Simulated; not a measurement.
# Se8Na8K8, PBE: a self-consistent calculation at fixed positions

Program: an electronic-structure code (development build), plane waves with its own PAW datasets. The cell is a crystal's, with a point defect. It was generated, and needn't be a real material.

## Input

Lengths are in Å, energies in eV and positions fractional. Keys for the starting density, mixing and convergence are left out.

```yaml
crystal:
  lattice:
    - [8.074646, 4.814193, -0.009072]
    - [-8.069982, 4.806386, -0.086461]
    - [0.041517, -0.085785, 8.869019]
  atoms:
    - { symbol: Se, position: [0.256935, 0.015628, 0.420687] }
    - { symbol: Na, position: [0.771039, 0.530918, 0.386764] }
    - { symbol: Se, position: [0.541883, 0.225617, 0.888687] }
    - { symbol: Se, position: [0.995342, 0.71512, 0.915388] }
    - { symbol: Se, position: [0.966345, 0.245321, 0.163172] }
    - { symbol: Se, position: [0.476601, 0.760134, 0.1026] }
    - { symbol: Se, position: [0.295187, 0.495483, 0.579545] }
    - { symbol: Se, position: [0.792496, 0.9806, 0.585304] }
    - { symbol: Na, position: [0.768414, 0.436191, 0.080731] }
    - { symbol: Na, position: [0.345303, 0.960621, 0.074285] }
    - { symbol: Na, position: [0.44811, 0.306631, 0.587209] }
    - { symbol: Se, position: [0.974677, 0.834875, 0.544137] }
    - { symbol: Na, position: [0.010767, 0.157555, 0.467587] }
    - { symbol: Na, position: [0.574079, 0.705325, 0.389873] }
    - { symbol: Na, position: [0.69162, 0.019399, 0.920409] }
    - { symbol: Na, position: [0.198151, 0.559438, 0.944722] }
    - { symbol: K, position: [0.910077, 0.379379, 0.680771] }
    - { symbol: K, position: [0.390156, 0.911616, 0.691478] }
    - { symbol: K, position: [0.402505, 0.378861, 0.181147] }
    - { symbol: K, position: [0.930512, 0.906967, 0.224906] }
    - { symbol: K, position: [0.109146, 0.132236, 0.797846] }
    - { symbol: K, position: [0.65706, 0.667229, 0.789486] }
    - { symbol: K, position: [0.611935, 0.111914, 0.311907] }
    - { symbol: K, position: [0.099399, 0.637425, 0.359743] }
kpoints:
  mp_grid: { grid: [2, 2, 2], shift: [0.5, 0.0, 0.5] }
magnetization:
  spin_polarized: false
scf:
  occupations: { method: fermi_dirac }
  lower_state_search: "off"
hamiltonian:
  pseudopotentials: { kind: paw }
  xc: pbe
basis:
  ecutwfc: 420
```

## Result

- Free energy: -67963.3599 eV per cell, -2831.8067 eV per atom (its zero depends on the PAW datasets)
- Energy extrapolated to zero smearing: -67963.3014 eV per cell
- Valence electrons: 272
- k-points at the start of the run: 4
- Spin: not polarised

Electrons near each atom are the smooth valence density's integral over a sphere (radii in Å: Se 1.40, Na 1.40, K 1.40). The spheres may overlap, only waves up to 11 Å⁻¹ are summed, and the values aren't ionic charges.

| Atom | Electrons |
|---|---|
| Se 1 | 15.02 |
| Na 2 | 8.40 |
| Se 3 | 15.03 |
| Se 4 | 14.94 |
| Se 5 | 14.95 |
| Se 6 | 15.04 |
| Se 7 | 14.97 |
| Se 8 | 15.14 |
| Na 9 | 8.35 |
| Na 10 | 8.31 |
| Na 11 | 8.33 |
| Se 12 | 15.01 |
| Na 13 | 8.64 |
| Na 14 | 8.28 |
| Na 15 | 8.28 |
| Na 16 | 8.26 |
| K 17 | 7.83 |
| K 18 | 7.87 |
| K 19 | 7.84 |
| K 20 | 7.91 |
| K 21 | 7.84 |
| K 22 | 7.85 |
| K 23 | 7.87 |
| K 24 | 7.88 |

Long-wave Fourier components of the smooth valence density, as the integral over the cell of the density times exp(-iG·r), in electrons:

| h k l | d, Å | Re | Im |
|---|---|---|---|
| 0 0 1 | 8.867 | -13.2 | -0.58 |
| 1 0 0 | 8.268 | 7.77 | 2.94 |
| 0 1 0 | 8.259 | 19.3 | 7.98 |
| 1 -1 0 | 8.072 | 2.85 | -0.55 |
| 0 1 -1 | 6.110 | -13.1 | -1.66 |
| 1 0 -1 | 6.083 | -17.1 | 8.55 |
| 1 0 1 | 6.011 | -19.2 | 7.79 |
| 1 -1 1 | 5.998 | -32.6 | 2.48 |
| 0 1 1 | 5.979 | -12.9 | -2.72 |
| 1 -1 -1 | 5.941 | -44.2 | -5.77 |
| 1 1 0 | 4.810 | 5.95 | 12.9 |
| 2 -1 0 | 4.699 | 5.71 | 0.46 |
| 1 -2 0 | 4.694 | 0.36 | -9.68 |
| 0 0 2 | 4.434 | 33.0 | -7.40 |

This state isn't known to be the ground state.
